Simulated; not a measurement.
# La4S5, RPBE: a self-consistent calculation at fixed positions

Program: an electronic-structure code (development build), plane waves with its own PAW datasets. The cell is a crystal's, with a point defect. It was generated, and needn't be a real material.

## Input

Lengths are in Å, energies in eV and positions fractional. Keys for the starting density, mixing and convergence are left out.

```yaml
crystal:
  lattice:
    - [6.915363, -0.125948, 0.06241]
    - [-3.566756, 6.022199, -0.201674]
    - [-3.437986, 1.872586, 6.185413]
  atoms:
    - { symbol: La, position: [0.351788, 0.636708, 0.047406] }
    - { symbol: La, position: [0.143318, 0.861353, 0.444627] }
    - { symbol: La, position: [0.637342, 0.345368, 0.936104] }
    - { symbol: La, position: [0.8364, 0.136773, 0.559723] }
    - { symbol: S, position: [0.527747, 0.75307, 0.71749] }
    - { symbol: S, position: [0.954535, 0.438761, 0.777068] }
    - { symbol: S, position: [0.461133, 0.255487, 0.248569] }
    - { symbol: S, position: [0.757675, 0.958563, 0.24989] }
    - { symbol: S, position: [0.04933, 0.541825, 0.260489] }
kpoints:
  mp_grid: { grid: [3, 3, 3], shift: [0.0, 0.5, 0.0] }
magnetization:
  spin_polarized: false
scf:
  occupations: { method: methfessel_paxton, width: 0.2562 }
  lower_state_search: "off"
hamiltonian:
  pseudopotentials: { kind: paw }
  xc: rpbe
basis:
  ecutwfc: 420
```

## Result

- Free energy: -29582.0926 eV per cell, -3286.8992 eV per atom (its zero depends on the PAW datasets)
- Energy extrapolated to zero smearing: -29582.0969 eV per cell
- Valence electrons: 74
- k-points at the start of the run: 14
- Spin: not polarised

Electrons near each atom are the smooth valence density's integral over a sphere (radii in Å: La 1.40, S 1.32). The spheres may overlap, only waves up to 11 Å⁻¹ are summed, and the values aren't ionic charges.

| Atom | Electrons |
|---|---|
| La 1 | 8.33 |
| La 2 | 8.29 |
| La 3 | 8.27 |
| La 4 | 8.32 |
| S 5 | 5.53 |
| S 6 | 5.58 |
| S 7 | 5.50 |
| S 8 | 5.52 |
| S 9 | 5.45 |

Long-wave Fourier components of the smooth valence density, as its integral over the cell times exp(-iG·r), in electrons:

| h k l | d, Å | Re | Im |
|---|---|---|---|
| 0 0 1 | 6.265 | -0.40 | -4.26 |
| 0 1 0 | 5.766 | -3.92 | 0.28 |
| 1 -1 -1 | 5.706 | 4.70 | 2.38 |
| 1 0 0 | 5.595 | -0.82 | 4.63 |
| 1 -1 0 | 5.203 | -13.4 | 5.14 |
| 1 0 -1 | 5.019 | -6.91 | 0.17 |
| 0 1 1 | 4.904 | -14.6 | -5.58 |
| 0 1 -1 | 3.793 | -15.5 | 1.78 |
| 1 0 1 | 3.647 | -16.7 | -1.32 |
| 1 -1 -2 | 3.641 | -14.2 | -1.33 |
| 1 -2 -1 | 3.494 | 12.9 | 1.24 |
| 2 -1 -1 | 3.456 | 10.7 | -2.13 |
| 1 1 0 | 3.388 | 12.0 | 4.39 |
| 1 -1 1 | 3.260 | -3.46 | -2.03 |

This state isn't known to be the ground state.
